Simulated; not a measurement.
# Cu2Si2Ho2, a composed functional: a self-consistent calculation at fixed positions

Program: an electronic-structure code (development build), plane waves with its own PAW datasets. The cell is disordered. It was generated, and needn't be a real material.

## Input

Lengths are in Å, energies in eV and positions fractional. Keys for the starting density, mixing and convergence are left out.

```yaml
crystal:
  lattice:
    - [4.2779, 1.000214, -0.025706]
    - [-0.094901, 5.763686, 0.174318]
    - [0.036319, -0.641088, 4.824799]
  atoms:
    - { symbol: Cu, position: [0.211409, 0.683377, 0.516857] }
    - { symbol: Cu, position: [0.78399, 0.741446, 0.917816] }
    - { symbol: Si, position: [0.528633, 0.982521, 0.571476] }
    - { symbol: Si, position: [0.730501, 0.595535, 0.353647] }
    - { symbol: Ho, position: [0.399079, 0.386304, 0.944174] }
    - { symbol: Ho, position: [0.983222, 0.114597, 0.279013] }
kpoints:
  mp_grid: { grid: [4, 3, 4], shift: [0.0, 0.0, 0.0] }
magnetization:
  spin_polarized: false
scf:
  occupations: { method: fermi_dirac }
  lower_state_search: "off"
hamiltonian:
  pseudopotentials: { kind: paw }
  xc: { exchange: { slater: 0.52, pbe: 0.48 }, correlation: pbe }
basis:
  ecutwfc: 420
```

## Result

- Free energy: -36699.0609 eV per cell, -6116.5101 eV per atom (its zero depends on the PAW datasets)
- Energy extrapolated to zero smearing: -36698.3906 eV per cell
- Valence electrons: 88
- k-points at the start of the run: 26
- Spin: not polarised

Electrons near each atom are the smooth valence density's integral over a sphere (radii in Å: Cu 1.40, Si 1.40, Ho 1.40). The spheres may overlap, only waves up to 11 Å⁻¹ are summed, and the values aren't ionic charges.

| Atom | Electrons |
|---|---|
| Cu 1 | 18.73 |
| Cu 2 | 18.57 |
| Si 3 | 3.48 |
| Si 4 | 3.55 |
| Ho 5 | 19.04 |
| Ho 6 | 19.09 |

Long-wave Fourier components of the smooth valence density, as its integral over the cell times exp(-iG·r), in electrons:

| h k l | d, Å | Re | Im |
|---|---|---|---|
| 0 1 0 | 5.610 | -7.61 | 11.5 |
| 0 0 1 | 4.842 | 7.15 | -1.79 |
| 1 0 0 | 4.294 | 8.13 | -5.34 |
| 0 1 -1 | 3.857 | 6.99 | 5.55 |
| 1 1 0 | 3.818 | 10.4 | 17.1 |
| 0 1 1 | 3.500 | -22.6 | -22.8 |
| 1 0 -1 | 3.224 | -12.6 | 34.4 |
| 1 0 1 | 3.201 | -13.2 | 1.91 |
| 1 1 -1 | 3.111 | -6.53 | 24.0 |
| 1 -1 0 | 3.110 | 22.5 | 7.15 |
| 1 1 1 | 2.897 | -36.3 | -8.33 |
| 0 2 0 | 2.805 | -18.6 | -12.5 |
| 1 -1 1 | 2.677 | 45.8 | -7.61 |
| 1 2 0 | 2.612 | -4.78 | -29.5 |

This state isn't known to be the ground state.
